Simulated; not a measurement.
# Cu4Ga4Se8, PBE: a self-consistent calculation at fixed positions

Program: an electronic-structure code (development build), plane waves with its own PAW datasets. The cell is disordered. It was generated, and needn't be a real material.

## Input

Lengths are in Å, energies in eV and positions fractional. Keys for the starting density, mixing and convergence are left out.

```yaml
crystal:
  lattice:
    - [7.679221, -1.858128, 2.956392]
    - [-1.21365, 7.865358, 1.20114]
    - [-0.449424, -2.092778, 6.123277]
  atoms:
    - { symbol: Cu, position: [0.88228, 0.423303, 0.863858] }
    - { symbol: Cu, position: [0.518917, 0.299003, 0.37083] }
    - { symbol: Cu, position: [0.433291, 0.93505, 0.566969] }
    - { symbol: Cu, position: [0.696206, 0.02524, 0.079759] }
    - { symbol: Ga, position: [0.972347, 0.877618, 0.110171] }
    - { symbol: Ga, position: [0.950807, 0.548028, 0.290051] }
    - { symbol: Ga, position: [0.609501, 0.673081, 0.272209] }
    - { symbol: Ga, position: [0.517001, 0.217994, 0.901572] }
    - { symbol: Se, position: [0.254823, 0.411423, 0.069455] }
    - { symbol: Se, position: [0.472116, 0.729454, 0.879363] }
    - { symbol: Se, position: [0.260564, 0.510735, 0.555214] }
    - { symbol: Se, position: [0.983721, 0.235925, 0.426926] }
    - { symbol: Se, position: [0.068574, 0.146101, 0.804154] }
    - { symbol: Se, position: [0.79876, 0.895488, 0.579689] }
    - { symbol: Se, position: [0.055007, 0.760169, 0.650466] }
    - { symbol: Se, position: [0.296178, 0.956826, 0.21146] }
kpoints:
  mp_grid: { grid: [3, 3, 3], shift: [0.0, 0.5, 0.5] }
magnetization:
  spin_polarized: false
scf:
  occupations: { method: fermi_dirac }
  lower_state_search: "off"
hamiltonian:
  pseudopotentials: { kind: paw }
  xc: pbe
basis:
  ecutwfc: 420
```

## Result

- Free energy: -85378.8480 eV per cell, -5336.1780 eV per atom (its zero depends on the PAW datasets)
- Energy extrapolated to zero smearing: -85378.7050 eV per cell
- Valence electrons: 256
- k-points at the start of the run: 14
- Spin: not polarised

Electrons near each atom are the smooth valence density's integral over a sphere (radii in Å: Cu 1.40, Ga 1.40, Se 1.40). The spheres may overlap, only waves up to 11 Å⁻¹ are summed, and the values aren't ionic charges.

| Atom | Electrons |
|---|---|
| Cu 1 | 17.98 |
| Cu 2 | 17.97 |
| Cu 3 | 17.97 |
| Cu 4 | 18.00 |
| Ga 5 | 11.65 |
| Ga 6 | 11.60 |
| Ga 7 | 11.60 |
| Ga 8 | 11.57 |
| Se 9 | 14.69 |
| Se 10 | 14.66 |
| Se 11 | 14.68 |
| Se 12 | 14.71 |
| Se 13 | 14.68 |
| Se 14 | 14.73 |
| Se 15 | 14.71 |
| Se 16 | 14.71 |

Long-wave Fourier components of the smooth valence density, as its integral over the cell times exp(-iG·r), in electrons:

| h k l | d, Å | Re | Im |
|---|---|---|---|
| 0 1 0 | 7.659 | 15.0 | -1.31 |
| 1 0 0 | 7.656 | 1.48 | -3.47 |
| 1 -1 0 | 6.310 | -12.6 | 17.8 |
| 0 0 1 | 6.088 | -3.00 | -3.77 |
| 1 0 1 | 5.695 | 2.91 | 26.9 |
| 1 -1 1 | 5.277 | -13.2 | -4.96 |
| 0 1 -1 | 4.936 | 6.98 | -12.6 |
| 1 1 0 | 4.817 | -15.9 | 9.93 |
| 0 1 1 | 4.613 | -4.42 | -9.23 |
| 1 0 -1 | 4.180 | -6.70 | -4.12 |
| 1 1 1 | 4.088 | 12.3 | 2.19 |
| 2 -1 1 | 3.925 | 18.7 | -26.1 |
| 1 -2 0 | 3.856 | 4.05 | -5.75 |
| 2 -1 0 | 3.855 | 8.52 | 1.36 |

This state isn't known to be the ground state.
